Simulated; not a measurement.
# F12Br4, r2SCAN: a self-consistent calculation at fixed positions

Program: an electronic-structure code (development build), plane waves with its own PAW datasets. The cell is a slab in vacuum. It was generated, and needn't be a real material.

## Input

Lengths are in Å, energies in eV and positions fractional. Keys for the starting density, mixing and convergence are left out.

```yaml
crystal:
  lattice:
    - [7.832556, 0.0, 0.0]
    - [-3.479251, 6.45883, 0.0]
    - [0.0, 0.0, 21.39756105]
  atoms:
    - { symbol: F, position: [0.131478, 0.869847, 0.45196546] }
    - { symbol: F, position: [0.292957, 0.424699, 0.56511759] }
    - { symbol: F, position: [0.543264, 0.84679, 0.39724154] }
    - { symbol: F, position: [0.707031, 0.413925, 0.50902153] }
    - { symbol: F, position: [0.914368, 0.193238, 0.48073592] }
    - { symbol: F, position: [0.083407, 0.763137, 0.59274783] }
    - { symbol: F, position: [0.337486, 0.289686, 0.42440471] }
    - { symbol: F, position: [0.495518, 0.851923, 0.53871402] }
    - { symbol: F, position: [0.847246, 0.843361, 0.48712711] }
    - { symbol: F, position: [0.005674, 0.401017, 0.60275847] }
    - { symbol: F, position: [0.264827, 0.574371, 0.43440645] }
    - { symbol: F, position: [0.424967, 0.141258, 0.54898728] }
    - { symbol: Br, position: [0.038626, 0.040708, 0.46350176] }
    - { symbol: Br, position: [0.208117, 0.602372, 0.57775936] }
    - { symbol: Br, position: [0.459964, 0.572057, 0.40781783] }
    - { symbol: Br, position: [0.62338, 0.140113, 0.51847134] }
kpoints:
  mp_grid: { grid: [3, 3, 1], shift: [0.5, 0.0, 0.0] }
magnetization:
  spin_polarized: false
scf:
  occupations: { method: fermi_dirac }
  lower_state_search: "off"
hamiltonian:
  pseudopotentials: { kind: paw }
  xc: r2scan
efield:
  axis: 3
  dipole_correction: true
  amplitude: -0.287
basis:
  ecutwfc: 500
```

## Result

- Free energy: -20866.3392 eV per cell, -1304.1462 eV per atom (its zero depends on the PAW datasets)
- Energy extrapolated to zero smearing: -20866.3392 eV per cell
- Valence electrons: 112
- k-points at the start of the run: 5
- Spin: not polarised

Electrons near each atom are the smooth valence density's integral over a sphere (radii in Å: F 0.96, Br 1.40). The spheres may overlap, only waves up to 11 Å⁻¹ are summed, and the values aren't ionic charges.

| Atom | Electrons |
|---|---|
| F 1 | 6.76 |
| F 2 | 6.77 |
| F 3 | 6.71 |
| F 4 | 6.71 |
| F 5 | 6.76 |
| F 6 | 6.69 |
| F 7 | 6.72 |
| F 8 | 6.71 |
| F 9 | 6.86 |
| F 10 | 6.80 |
| F 11 | 6.79 |
| F 12 | 6.76 |
| Br 13 | 7.88 |
| Br 14 | 7.46 |
| Br 15 | 7.33 |
| Br 16 | 7.07 |

Long-wave Fourier components of the smooth valence density, as its integral over the cell times exp(-iG·r), in electrons:

| h k l | d, Å | Re | Im |
|---|---|---|---|
| 0 0 1 | 21.398 | -102 | 0.24 |
| 0 0 2 | 10.699 | 75.6 | -0.36 |
| 0 0 3 | 7.133 | -41.4 | 0.22 |
| 1 0 0 | 6.896 | -2.63 | -17.7 |
| 1 0 1 | 6.563 | 3.57 | 22.7 |
| 1 0 -1 | 6.563 | 0.86 | 6.14 |
| 1 -1 0 | 6.495 | -4.44 | 11.7 |
| 0 1 0 | 6.459 | -1.93 | 2.79 |
| 1 -1 1 | 6.215 | 8.00 | -20.5 |
| 1 -1 -1 | 6.215 | -1.25 | 1.93 |
| 0 1 1 | 6.183 | 2.85 | -6.02 |
| 0 1 -1 | 6.183 | -2.85 | 3.48 |
| 1 0 2 | 5.796 | -2.96 | -16.6 |
| 1 0 -2 | 5.796 | 0.73 | 5.59 |

This state isn't known to be the ground state.
